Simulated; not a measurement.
# Nd2Fe2Si4, PBE: a self-consistent calculation at fixed positions

Program: an electronic-structure code (development build), plane waves with its own PAW datasets. The cell is strained, with displaced atoms. It was generated, and needn't be a real material.

## Input

Lengths are in Å, energies in eV and positions fractional. Keys for the starting density, mixing and convergence are left out.

```yaml
crystal:
  lattice:
    - [4.138082, -0.005613, 0.019188]
    - [2.080686, -8.573517, -0.121911]
    - [-0.01883, -0.062203, -4.069224]
  atoms:
    - { symbol: Nd, position: [0.119682, 0.805536, 0.685725] }
    - { symbol: Nd, position: [0.87269, 0.210811, 0.171649] }
    - { symbol: Fe, position: [0.723555, 0.501463, 0.780409] }
    - { symbol: Fe, position: [0.268228, 0.491721, 0.265476] }
    - { symbol: Si, position: [0.414541, 0.075413, 0.779418] }
    - { symbol: Si, position: [0.551676, 0.898933, 0.285426] }
    - { symbol: Si, position: [0.290597, 0.36914, 0.73066] }
    - { symbol: Si, position: [0.646357, 0.639999, 0.238506] }
kpoints:
  mp_grid: { grid: [5, 2, 5], shift: [0.0, 0.0, 0.0] }
magnetization:
  spin_polarized: false
scf:
  occupations: { method: fermi_dirac }
  lower_state_search: "off"
hamiltonian:
  pseudopotentials: { kind: paw }
  xc: pbe
basis:
  ecutwfc: 420
```

## Result

- Free energy: -26166.7494 eV per cell, -3270.8437 eV per atom (its zero depends on the PAW datasets)
- Energy extrapolated to zero smearing: -26166.1717 eV per cell
- Valence electrons: 76
- k-points at the start of the run: 26
- Spin: not polarised

Electrons near each atom are the smooth valence density's integral over a sphere (radii in Å: Nd 1.40, Fe 1.40, Si 1.40). The spheres may overlap, only waves up to 11 Å⁻¹ are summed, and the values aren't ionic charges.

| Atom | Electrons |
|---|---|
| Nd 1 | 11.63 |
| Nd 2 | 11.57 |
| Fe 3 | 15.94 |
| Fe 4 | 15.97 |
| Si 5 | 3.42 |
| Si 6 | 3.61 |
| Si 7 | 3.80 |
| Si 8 | 3.82 |

Long-wave Fourier components of the smooth valence density, as the integral over the cell of the density times exp(-iG·r), in electrons:

| h k l | d, Å | Re | Im |
|---|---|---|---|
| 0 1 0 | 8.568 | -21.9 | -0.42 |
| 0 2 0 | 4.284 | 12.9 | 3.14 |
| 0 0 1 | 4.068 | 1.76 | 0.18 |
| 1 1 0 | 4.025 | 13.1 | -1.32 |
| 1 0 0 | 4.020 | 3.64 | -0.55 |
| 0 1 1 | 3.719 | -11.8 | -5.89 |
| 0 1 -1 | 3.632 | 9.03 | -7.90 |
| 1 2 0 | 3.356 | -4.24 | -0.13 |
| 1 -1 0 | 3.346 | -1.47 | 0.12 |
| 0 2 1 | 2.996 | -4.98 | -3.11 |
| 0 2 -1 | 2.906 | 5.42 | -4.58 |
| 1 0 -1 | 2.883 | 11.8 | 6.74 |
| 1 1 -1 | 2.864 | -14.1 | -6.90 |
| 1 1 1 | 2.858 | 15.5 | -4.84 |

This state isn't known to be the ground state. Spin polarisation was switched off, and a magnetic state may lie much lower.
